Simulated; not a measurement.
# CdSnNa2S4, a composed functional: a self-consistent calculation at fixed positions

Program: an electronic-structure code (development build), plane waves with its own PAW datasets. The cell is strained, with displaced atoms. It was generated, and needn't be a real material. It carries a charge of +1 e.

## Input

Lengths are in Å, energies in eV and positions fractional. Keys for the starting density, mixing and convergence are left out.

```yaml
crystal:
  lattice:
    - [4.556164, 4.628998, -0.005738]
    - [4.549441, -4.622374, -0.036911]
    - [4.581252, -0.012155, -4.622444]
  atoms:
    - { symbol: Cd, position: [0.039881, 0.969109, 0.473316] }
    - { symbol: Sn, position: [0.265848, 0.76628, 0.992009] }
    - { symbol: Na, position: [0.854533, 0.221078, 0.955189] }
    - { symbol: Na, position: [0.554068, 0.481176, 0.488985] }
    - { symbol: S, position: [0.619457, 0.849039, 0.955418] }
    - { symbol: S, position: [0.118432, 0.345821, 0.085316] }
    - { symbol: S, position: [0.289075, 0.059178, 0.586652] }
    - { symbol: S, position: [0.935656, 0.674375, 0.452632] }
kpoints:
  mp_grid: { grid: [2, 2, 3], shift: [0, 0, 0] }
magnetization:
  spin_polarized: false
scf:
  occupations: { method: fermi_dirac, width: 0.0508 }
hamiltonian:
  pseudopotentials: { kind: paw }
  xc:
    exchange: pbe
    correlation: pbe
    exx: { coeff: 0.212, omega: 0.228 }
total_charge: 1
basis:
  ecutwfc: 420
```

## Result

The hybrid ran on the mesh above. Its free energy and density were then corrected to a 4×4×4 mesh, by adding the change that a PBE run showed between the two meshes.

- Free energy: -20876.8808 eV per cell, -2609.6101 eV per atom (its zero depends on the PAW datasets)
- Valence electrons: 75
- k-points at the start of the run: 8
- Spin: not polarised

Electrons near each atom are the smooth valence density's integral over a sphere (radii in Å: Cd 1.40, Sn 1.40, Na 1.40, S 1.32). The spheres may overlap, only waves up to 11 Å⁻¹ are summed, and the values aren't ionic charges.

| Atom | Electrons |
|---|---|
| Cd 1 | 19.30 |
| Sn 2 | 12.48 |
| Na 3 | 8.24 |
| Na 4 | 8.24 |
| S 5 | 5.38 |
| S 6 | 5.36 |
| S 7 | 5.47 |
| S 8 | 5.57 |

Long-wave Fourier components of the smooth valence density, as the integral over the cell of the density times exp(-iG·r), in electrons:

| h k l | d, Å | Re | Im |
|---|---|---|---|
| 0 1 1 | 5.332 | -6.56 | 2.40 |
| 1 0 1 | 5.314 | -10.3 | -6.68 |
| 1 0 0 | 5.298 | 16.1 | -9.27 |
| 0 1 0 | 5.270 | 13.8 | 8.16 |
| 1 -1 0 | 4.626 | 7.41 | -4.80 |
| 0 0 1 | 4.601 | -5.95 | -0.67 |
| 1 1 1 | 4.553 | -6.03 | -4.35 |
| 1 -1 -1 | 3.273 | -29.9 | 29.1 |
| 1 1 2 | 3.254 | 25.6 | 3.92 |
| 1 -1 1 | 3.251 | -32.3 | 20.7 |
| 2 0 1 | 3.247 | -30.9 | 4.86 |
| 0 2 1 | 3.242 | -33.5 | -1.08 |
| 1 1 0 | 3.219 | 25.4 | -8.92 |
| 1 -2 -1 | 2.791 | -9.70 | 9.16 |

This state isn't known to be the ground state.
